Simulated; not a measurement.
# Sc2Cu2, LDA with spin-orbit coupling: a self-consistent calculation at fixed positions

Program: an electronic-structure code (development build), plane waves with its own PAW datasets. The cell is strained, with displaced atoms. It was generated, and needn't be a real material.

## Input

Lengths are in Å, energies in eV and positions fractional. Keys for the starting density, mixing and convergence are left out.

```yaml
crystal:
  lattice:
    - [3.304778, 0.056852, -3.337178]
    - [0.027671, 3.227734, -0.029181]
    - [3.23026, -0.001511, 3.26266]
  atoms:
    - { symbol: Sc, position: [0.990461, 0.462737, 0.498794] }
    - { symbol: Sc, position: [0.496642, 0.507204, 0.962909] }
    - { symbol: Cu, position: [0.010407, 0.992827, 0.996344], spin: 1, spin_axis: [0.70357, -0.00033, 0.71063] }
    - { symbol: Cu, position: [0.482138, 0.041231, 0.477746], spin: 1, spin_axis: [0.70357, -0.00033, 0.71063] }
kpoints:
  mp_grid: { grid: [4, 6, 4], shift: [0.5, 0.0, 0.0] }
magnetization:
  noncollinear: true
  spin_orbit: true
scf:
  occupations: { method: fermi_dirac }
hamiltonian:
  pseudopotentials: { kind: paw_fr }
  xc: lda
basis:
  ecutwfc: 420
```

## Result

- Free energy: -17291.1217 eV per cell, -4322.7804 eV per atom (its zero depends on the PAW datasets)
- Energy extrapolated to zero smearing: -17291.0685 eV per cell
- Valence electrons: 60
- k-points at the start of the run: 96
- Spin: spinor wavefunctions, with every site's spin moment under 0.01 μB

Electrons near each atom are the smooth valence density's integral over a sphere (radii in Å: Sc 1.40, Cu 1.40). The spheres may overlap, only waves up to 11 Å⁻¹ are summed, and the values aren't ionic charges.

| Atom | Electrons |
|---|---|
| Sc 1 | 9.57 |
| Sc 2 | 9.54 |
| Cu 3 | 18.56 |
| Cu 4 | 18.57 |

Long-wave Fourier components of the smooth valence density, as its integral over the cell times exp(-iG·r), in electrons:

| h k l | d, Å | Re | Im |
|---|---|---|---|
| 1 0 0 | 4.695 | 0.06 | -2.68 |
| 0 0 1 | 4.591 | -0.07 | -0.08 |
| 1 0 -1 | 3.299 | 16.9 | -0.68 |
| 1 0 1 | 3.267 | 16.5 | 0.97 |
| 0 1 0 | 3.227 | 16.4 | -4.46 |
| 1 1 0 | 2.691 | 0.39 | -0.03 |
| 0 1 -1 | 2.641 | 1.15 | 8.39 |
| 0 1 1 | 2.639 | 0.01 | 2.89 |
| 1 -1 0 | 2.630 | 0.92 | -5.11 |
| 2 0 0 | 2.348 | 34.8 | 1.97 |
| 1 1 -1 | 2.327 | 34.1 | -3.98 |
| 1 1 1 | 2.315 | 34.6 | 2.39 |
| 0 0 2 | 2.296 | 33.6 | 6.26 |
| 1 -1 -1 | 2.287 | 34.0 | -0.45 |

This state isn't known to be the ground state.
